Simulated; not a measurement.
# Ca4Cd2As4, PBE: a self-consistent calculation at fixed positions

Program: an electronic-structure code (development build), plane waves with its own PAW datasets. The cell matches entry 4326002 of the Crystallography Open Database, at 1.041 times its volume per atom. It carries a charge of -1 e.

## Input

Lengths are in Å, energies in eV and positions fractional. Keys for the starting density, mixing and convergence are left out.

```yaml
crystal:
  lattice:
    - [4.373893, 0.0, 0.0]
    - [2.186947, -8.363273, 0.0]
    - [0.0, 0.0, -7.237094]
  atoms:
    - { symbol: Ca, position: [0.30024, 0.39952, 0.4339], spin: 0.1 }
    - { symbol: Ca, position: [0.69976, 0.60048, 0.9339], spin: 0.1 }
    - { symbol: Ca, position: [0.46813, 0.06374, 0.77097], spin: 0.1 }
    - { symbol: Ca, position: [0.53187, 0.93626, 0.27097], spin: 0.1 }
    - { symbol: Cd, position: [0.09918, 0.80164, 0.60716], spin: 0.1 }
    - { symbol: Cd, position: [0.90082, 0.19836, 0.10716], spin: 0.1 }
    - { symbol: As, position: [0.06407, 0.87186, 0.98353], spin: 0.1 }
    - { symbol: As, position: [0.93593, 0.12814, 0.48353], spin: 0.1 }
    - { symbol: As, position: [0.32003, 0.35994, 0.99999], spin: 0.1 }
    - { symbol: As, position: [0.67997, 0.64006, 0.49999], spin: 0.1 }
kpoints:
  mp_grid: { grid: [4, 2, 3], shift: [0.5, 0.0, 0.5] }
magnetization:
  spin_polarized: true
scf:
  occupations: { method: fermi_dirac, width: 0.0852 }
hamiltonian:
  pseudopotentials: { kind: paw }
  xc: pbe
basis:
  ecutwfc: 420
total_charge: -1.0
```

## Result

- Free energy: -43200.5657 eV per cell, -4320.0566 eV per atom (its zero depends on the PAW datasets)
- Energy extrapolated to zero smearing: -43200.5082 eV per cell
- Valence electrons: 141
- k-points at the start of the run: 8
- Spin: collinear, with every site's spin moment under 0.01 μB

Electrons near each atom are the smooth valence density's integral over a sphere (radii in Å: Ca 1.40, Cd 1.40, As 1.40). The spheres may overlap, only waves up to 11 Å⁻¹ are summed, and the values aren't ionic charges.

| Atom | Electrons |
|---|---|
| Ca 1 | 8.42 |
| Ca 2 | 8.42 |
| Ca 3 | 8.50 |
| Ca 4 | 8.50 |
| Cd 5 | 18.83 |
| Cd 6 | 18.83 |
| As 7 | 14.11 |
| As 8 | 14.11 |
| As 9 | 14.13 |
| As 10 | 14.13 |

Long-wave Fourier components of the smooth valence density, as the integral over the cell of the density times exp(-iG·r), in electrons:

| h k l | d, Å | Re | Im |
|---|---|---|---|
| 0 1 0 | 8.363 | 15.7 | 0.00 |
| 0 1 1 | 5.473 | -20.2 | -19.5 |
| 0 1 -1 | 5.473 | 20.2 | -19.5 |
| 1 0 0 | 4.232 | 19.9 | 0.00 |
| 1 1 0 | 4.232 | 19.9 | 0.00 |
| 0 2 0 | 4.182 | -17.0 | 0.00 |
| 1 0 1 | 3.653 | 9.47 | -4.90 |
| 1 0 -1 | 3.653 | -9.47 | -4.90 |
| 1 1 1 | 3.653 | -9.47 | 4.90 |
| 1 1 -1 | 3.653 | 9.47 | 4.90 |
| 0 2 1 | 3.621 | 0.52 | 18.1 |
| 0 2 -1 | 3.621 | -0.52 | 18.1 |
| 0 0 2 | 3.619 | 47.7 | -11.7 |
| 1 2 0 | 3.441 | 20.3 | 0.00 |

This state isn't known to be the ground state.
